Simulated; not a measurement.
# GdSi, r2SCAN: a self-consistent calculation at fixed positions

Program: an electronic-structure code (development build), plane waves with its own PAW datasets. The cell is a known structure type with other elements put in, then strained and with its atoms displaced. It was generated, and needn't be a real material.

## Input

Lengths are in Å, energies in eV and positions fractional. Keys for the starting density, mixing and convergence are left out.

```yaml
crystal:
  lattice:
    - [-0.009771, 2.838714, 2.845536]
    - [2.838741, -0.002845, 2.83861]
    - [2.846763, 2.839811, -0.010868]
  atoms:
    - { symbol: Gd, position: [0.996397, 0.018679, 0.991109] }
    - { symbol: Si, position: [0.503949, 0.512005, 0.496131] }
kpoints:
  mp_grid: { grid: [6, 6, 6], shift: [0.0, 0.5, 0.0] }
magnetization:
  spin_polarized: true
scf:
  occupations: { method: gaussian, width: 0.0297 }
hamiltonian:
  pseudopotentials: { kind: paw }
  xc: r2scan
basis:
  ecutwfc: 500
```

## Result

- Free energy: -9986.0537 eV per cell, -4993.0269 eV per atom (its zero depends on the PAW datasets)
- Energy extrapolated to zero smearing: -9986.0535 eV per cell
- Valence electrons: 22
- k-points at the start of the run: 108
- Spin: collinear
- Total spin moment of the cell: about 7.5 μB

Electrons near each atom are the smooth valence density's integral over a sphere (radii in Å: Gd 1.40, Si 1.40). The spheres may overlap, only waves up to 11 Å⁻¹ are summed, and the values aren't ionic charges. The spin moments are the program's own, from other spheres that don't overlap.

| Atom | Electrons | Spin moment, μB |
|---|---|---|
| Gd 1 | 15.82 | 7.09 |
| Si 2 | 3.39 | 0.12 |

Long-wave Fourier components of the smooth valence density, as its integral over the cell times exp(-iG·r), in electrons:

| h k l | d, Å | Re | Im |
|---|---|---|---|
| 0 0 1 | 3.293 | 9.78 | 0.59 |
| 1 0 0 | 3.291 | 9.79 | 0.29 |
| 0 1 0 | 3.281 | 9.70 | -1.21 |
| 1 1 1 | 3.276 | 9.76 | -0.33 |
| 0 1 1 | 2.848 | 10.8 | -0.65 |
| 1 1 0 | 2.848 | 10.8 | -1.03 |
| 1 0 1 | 2.841 | 10.7 | 0.76 |
| 1 0 -1 | 2.020 | 6.61 | -0.22 |
| 0 1 -1 | 2.013 | 6.47 | -1.13 |
| 1 -1 0 | 2.012 | 6.50 | 0.91 |
| 1 1 2 | 2.010 | 6.56 | 0.11 |
| 2 1 1 | 2.010 | 6.55 | -0.11 |
| 1 2 1 | 2.007 | 6.46 | -1.02 |
| 1 1 -1 | 1.720 | 5.09 | -0.77 |

This state isn't known to be the ground state.
